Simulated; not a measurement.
# LuBi2O4Cl, PBEsol: a self-consistent calculation at fixed positions

Program: an electronic-structure code (development build), plane waves with its own PAW datasets. The cell is a known structure type with other elements put in, at an estimated volume. It was generated, and needn't be a real material.

## Input

Lengths are in Å, energies in eV and positions fractional. Keys for the starting density, mixing and convergence are left out.

```yaml
crystal:
  lattice:
    - [3.821142, 0.0, 0.0]
    - [0.0, 3.821142, 0.0]
    - [0.0, 0.0, 9.073322]
  atoms:
    - { symbol: Lu, position: [0.0, 0.0, 0.0] }
    - { symbol: Bi, position: [0.5, 0.5, 0.7293] }
    - { symbol: Bi, position: [0.5, 0.5, 0.2707] }
    - { symbol: O, position: [0.5, 0.0, 0.854] }
    - { symbol: O, position: [0.0, 0.5, 0.854] }
    - { symbol: O, position: [0.5, 0.0, 0.146] }
    - { symbol: O, position: [0.0, 0.5, 0.146] }
    - { symbol: Cl, position: [0.0, 0.0, 0.5] }
kpoints:
  mp_grid: { grid: [5, 5, 2], shift: [0.0, 0.0, 0.0] }
magnetization:
  spin_polarized: false
scf:
  occupations: { method: fermi_dirac, width: 0.0119 }
  lower_state_search: "off"
hamiltonian:
  pseudopotentials: { kind: paw }
  xc: pbesol
basis:
  ecutwfc: 420
```

## Result

- Free energy: -42405.9039 eV per cell, -5300.7380 eV per atom (its zero depends on the PAW datasets)
- Energy extrapolated to zero smearing: -42405.9039 eV per cell
- Valence electrons: 86
- k-points at the start of the run: 12
- Spin: not polarised

Electrons near each atom are the smooth valence density's integral over a sphere (radii in Å: Lu 1.40, Bi 1.40, O 0.95, Cl 1.28). The spheres may overlap, only waves up to 11 Å⁻¹ are summed, and the values aren't ionic charges.

| Atom | Electrons |
|---|---|
| Lu 1 | 23.03 |
| Bi 2 | 12.78 |
| Bi 3 | 12.78 |
| O 4 | 5.70 |
| O 5 | 5.70 |
| O 6 | 5.70 |
| O 7 | 5.70 |
| Cl 8 | 6.16 |

Long-wave Fourier components of the smooth valence density, as its integral over the cell times exp(-iG·r), in electrons:

| h k l | d, Å | Re | Im |
|---|---|---|---|
| 0 0 1 | 9.073 | 27.8 | 0.00 |
| 0 0 2 | 4.537 | -0.58 | 0.00 |
| 0 1 0 | 3.821 | 4.74 | 0.00 |
| 1 0 0 | 3.821 | 4.74 | 0.00 |
| 0 1 1 | 3.522 | 16.9 | 0.00 |
| 0 1 -1 | 3.522 | 16.9 | 0.00 |
| 1 0 1 | 3.522 | 16.9 | 0.00 |
| 1 0 -1 | 3.522 | 16.9 | 0.00 |
| 0 0 3 | 3.024 | 3.01 | 0.00 |
| 0 1 2 | 2.923 | 35.1 | 0.00 |
| 0 1 -2 | 2.923 | 35.1 | 0.00 |
| 1 0 2 | 2.923 | 35.1 | 0.00 |
| 1 0 -2 | 2.923 | 35.1 | 0.00 |
| 1 1 0 | 2.702 | 16.3 | 0.00 |

This state isn't known to be the ground state.
